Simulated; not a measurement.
# Ta6Sb2, a composed functional: a self-consistent calculation at fixed positions

Program: an electronic-structure code (development build), plane waves with its own PAW datasets. The cell matches entry 1538657 of the Crystallography Open Database, at 1.031 times its volume per atom.

## Input

Lengths are in Å, energies in eV and positions fractional. Keys for the starting density, mixing and convergence are left out.

```yaml
crystal:
  lattice:
    - [5.318223, 0.0, 0.0]
    - [0.0, 5.318223, 0.0]
    - [0.0, 0.0, 5.318223]
  atoms:
    - { symbol: Ta, position: [0.25, 0.0, 0.5] }
    - { symbol: Ta, position: [0.5, 0.75, 0.0] }
    - { symbol: Ta, position: [0.75, 0.0, 0.5] }
    - { symbol: Ta, position: [0.5, 0.25, 0.0] }
    - { symbol: Ta, position: [0.0, 0.5, 0.75] }
    - { symbol: Ta, position: [0.0, 0.5, 0.25] }
    - { symbol: Sb, position: [0.0, 0.0, 0.0] }
    - { symbol: Sb, position: [0.5, 0.5, 0.5] }
kpoints:
  mp_grid: { grid: [4, 4, 4], shift: [0.0, 0.0, 0.0] }
magnetization:
  spin_polarized: false
scf:
  occupations: { method: gaussian, width: 0.2776 }
  lower_state_search: "off"
hamiltonian:
  pseudopotentials: { kind: paw }
  xc: { exchange: r2scan, correlation: pbesol }
basis:
  ecutwfc: 500
```

## Result

- Free energy: -72756.6574 eV per cell, -9094.5822 eV per atom (its zero depends on the PAW datasets)
- Energy extrapolated to zero smearing: -72756.6124 eV per cell
- Valence electrons: 108
- k-points at the start of the run: 10
- Spin: not polarised

Electrons near each atom are the smooth valence density's integral over a sphere (radii in Å: Ta 1.40, Sb 1.40). The spheres may overlap, only waves up to 11 Å⁻¹ are summed, and the values aren't ionic charges.

| Atom | Electrons |
|---|---|
| Ta 1 | 11.28 |
| Ta 2 | 11.28 |
| Ta 3 | 11.28 |
| Ta 4 | 11.28 |
| Ta 5 | 11.28 |
| Ta 6 | 11.28 |
| Sb 7 | 13.38 |
| Sb 8 | 13.38 |

Long-wave Fourier components of the smooth valence density, as its integral over the cell times exp(-iG·r), in electrons:

| h k l | d, Å | Re | Im |
|---|---|---|---|
| 0 1 1 | 3.761 | 4.23 | 0.00 |
| 0 1 -1 | 3.761 | 4.23 | 0.00 |
| 1 0 1 | 3.761 | 4.23 | 0.00 |
| 1 0 -1 | 3.761 | 4.23 | 0.00 |
| 1 1 0 | 3.761 | 4.23 | 0.00 |
| 1 -1 0 | 3.761 | 4.23 | 0.00 |
| 0 0 2 | 2.659 | 27.4 | 0.00 |
| 0 2 0 | 2.659 | 27.4 | 0.00 |
| 2 0 0 | 2.659 | 27.4 | 0.00 |
| 0 1 2 | 2.378 | 18.7 | 0.00 |
| 0 1 -2 | 2.378 | 18.7 | 0.00 |
| 0 2 1 | 2.378 | -18.7 | 0.00 |
| 0 2 -1 | 2.378 | -18.7 | 0.00 |
| 1 0 2 | 2.378 | -18.7 | 0.00 |

This state isn't known to be the ground state.
